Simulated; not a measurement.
# BaSrB2O6Mg, PBE: a self-consistent calculation at fixed positions

Program: an electronic-structure code (development build), plane waves with its own PAW datasets. The cell is a crystal's, with a point defect. It was generated, and needn't be a real material.

## Input

Lengths are in Å, energies in eV and positions fractional. Keys for the starting density, mixing and convergence are left out.

```yaml
crystal:
  lattice:
    - [2.55584, 4.537245, 0.015824]
    - [-2.636466, 4.583794, 0.033474]
    - [0.008684, -3.011012, 5.344282]
  atoms:
    - { symbol: Ba, position: [0.245611, 0.213675, 0.687455] }
    - { symbol: Sr, position: [0.790396, 0.776229, 0.328856] }
    - { symbol: B, position: [0.422781, 0.393288, 0.215951] }
    - { symbol: B, position: [0.588053, 0.608712, 0.7761] }
    - { symbol: O, position: [0.251641, 0.699027, 0.216753] }
    - { symbol: O, position: [0.245796, 0.273699, 0.21235] }
    - { symbol: O, position: [0.698266, 0.260286, 0.226009] }
    - { symbol: O, position: [0.746776, 0.289527, 0.770409] }
    - { symbol: O, position: [0.291722, 0.7339, 0.78862] }
    - { symbol: O, position: [0.746051, 0.708456, 0.757833] }
    - { symbol: Mg, position: [0.976667, 0.988414, 0.004069] }
kpoints:
  mp_grid: { grid: [4, 4, 4], shift: [0.5, 0.0, 0.5] }
magnetization:
  spin_polarized: false
scf:
  occupations: { method: gaussian, width: 0.0243 }
  lower_state_search: "off"
hamiltonian:
  pseudopotentials: { kind: paw }
  xc: pbe
total_charge: -2
basis:
  ecutwfc: 420
```

## Result

- Free energy: -15120.3035 eV per cell, -1374.5730 eV per atom (its zero depends on the PAW datasets)
- Energy extrapolated to zero smearing: -15120.3027 eV per cell
- Valence electrons: 74
- k-points at the start of the run: 32
- Spin: not polarised

Electrons near each atom are the smooth valence density's integral over a sphere (radii in Å: Ba 1.40, Sr 1.40, B 1.15, O 0.95, Mg 1.40). The spheres may overlap, only waves up to 11 Å⁻¹ are summed, and the values aren't ionic charges.

| Atom | Electrons |
|---|---|
| Ba 1 | 7.73 |
| Sr 2 | 8.34 |
| B 3 | 6.39 |
| B 4 | 6.03 |
| O 5 | 5.94 |
| O 6 | 5.95 |
| O 7 | 6.10 |
| O 8 | 5.89 |
| O 9 | 5.95 |
| O 10 | 6.08 |
| Mg 11 | 9.82 |

Long-wave Fourier components of the smooth valence density, as its integral over the cell times exp(-iG·r), in electrons:

| h k l | d, Å | Re | Im |
|---|---|---|---|
| 0 0 1 | 5.360 | 8.88 | -0.28 |
| 0 1 0 | 4.388 | 1.57 | 1.22 |
| 1 1 -1 | 4.375 | 1.18 | 1.32 |
| 1 0 0 | 4.313 | 3.39 | 1.78 |
| 1 1 0 | 3.985 | 8.08 | 2.92 |
| 0 1 -1 | 3.939 | 7.67 | -0.08 |
| 1 0 -1 | 3.913 | 8.02 | -0.17 |
| 0 1 1 | 3.029 | 1.85 | -0.99 |
| 1 1 -2 | 3.000 | 1.99 | 1.04 |
| 1 0 1 | 2.991 | 1.94 | -2.46 |
| 0 0 2 | 2.680 | -22.7 | -0.45 |
| 1 2 -1 | 2.644 | 8.26 | 2.18 |
| 1 1 1 | 2.642 | 20.5 | 1.93 |
| 1 0 -2 | 2.613 | 17.1 | -0.52 |

This state isn't known to be the ground state.
